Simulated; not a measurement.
# Zr2CaTeO6, a composed functional: a self-consistent calculation at fixed positions

Program: an electronic-structure code (development build), plane waves with its own PAW datasets. The cell is a known structure type with other elements put in, at an estimated volume. It was generated, and needn't be a real material.

## Input

Lengths are in Å, energies in eV and positions fractional. Keys for the starting density, mixing and convergence are left out.

```yaml
crystal:
  lattice:
    - [0.0, 3.863765, 3.863765]
    - [3.863765, 0.0, 3.863765]
    - [3.863765, 3.863765, 0.0]
  atoms:
    - { symbol: Zr, position: [0.25, 0.25, 0.25] }
    - { symbol: Zr, position: [0.75, 0.75, 0.75] }
    - { symbol: Ca, position: [0.0, 0.0, 0.0] }
    - { symbol: Te, position: [0.5, 0.5, 0.5] }
    - { symbol: O, position: [0.731, 0.269, 0.269] }
    - { symbol: O, position: [0.269, 0.731, 0.269] }
    - { symbol: O, position: [0.269, 0.731, 0.731] }
    - { symbol: O, position: [0.731, 0.269, 0.731] }
    - { symbol: O, position: [0.269, 0.269, 0.731] }
    - { symbol: O, position: [0.731, 0.731, 0.269] }
kpoints:
  mp_grid: { grid: [4, 4, 4], shift: [0.0, 0.0, 0.0] }
magnetization:
  spin_polarized: false
scf:
  occupations: { method: fermi_dirac, width: 0.01 }
  lower_state_search: "off"
hamiltonian:
  pseudopotentials: { kind: paw }
  xc: { exchange: { b88: 0.28, slater: 0.72 }, correlation: pbesol }
basis:
  ecutwfc: 420
```

## Result

- Free energy: -20115.2519 eV per cell, -2011.5252 eV per atom (its zero depends on the PAW datasets)
- Energy extrapolated to zero smearing: -20115.2511 eV per cell
- Valence electrons: 86
- k-points at the start of the run: 8
- Spin: not polarised

Electrons near each atom are the smooth valence density's integral over a sphere (radii in Å: Zr 1.40, Ca 1.40, Te 1.40, O 0.95). The spheres may overlap, only waves up to 11 Å⁻¹ are summed, and the values aren't ionic charges.

| Atom | Electrons |
|---|---|
| Zr 1 | 9.86 |
| Zr 2 | 9.86 |
| Ca 3 | 9.55 |
| Te 4 | 17.31 |
| O 5 | 5.83 |
| O 6 | 5.83 |
| O 7 | 5.83 |
| O 8 | 5.83 |
| O 9 | 5.83 |
| O 10 | 5.83 |

Long-wave Fourier components of the smooth valence density, as its integral over the cell times exp(-iG·r), in electrons:

| h k l | d, Å | Re | Im |
|---|---|---|---|
| 0 1 0 | 4.462 | -8.20 | 0.00 |
| 1 0 0 | 4.462 | -8.20 | 0.00 |
| 1 1 1 | 4.462 | -8.20 | 0.00 |
| 0 0 1 | 4.462 | -8.20 | 0.00 |
| 0 1 1 | 3.864 | 13.2 | 0.00 |
| 1 0 1 | 3.864 | 13.2 | 0.00 |
| 1 1 0 | 3.864 | 13.2 | 0.00 |
| 1 1 2 | 2.732 | 16.3 | 0.00 |
| 1 2 1 | 2.732 | 16.3 | 0.00 |
| 1 -1 0 | 2.732 | 16.3 | 0.00 |
| 2 1 1 | 2.732 | 16.3 | 0.00 |
| 0 1 -1 | 2.732 | 16.3 | 0.00 |
| 1 0 -1 | 2.732 | 16.3 | 0.00 |
| 0 1 2 | 2.330 | -2.00 | 0.00 |

This state isn't known to be the ground state.
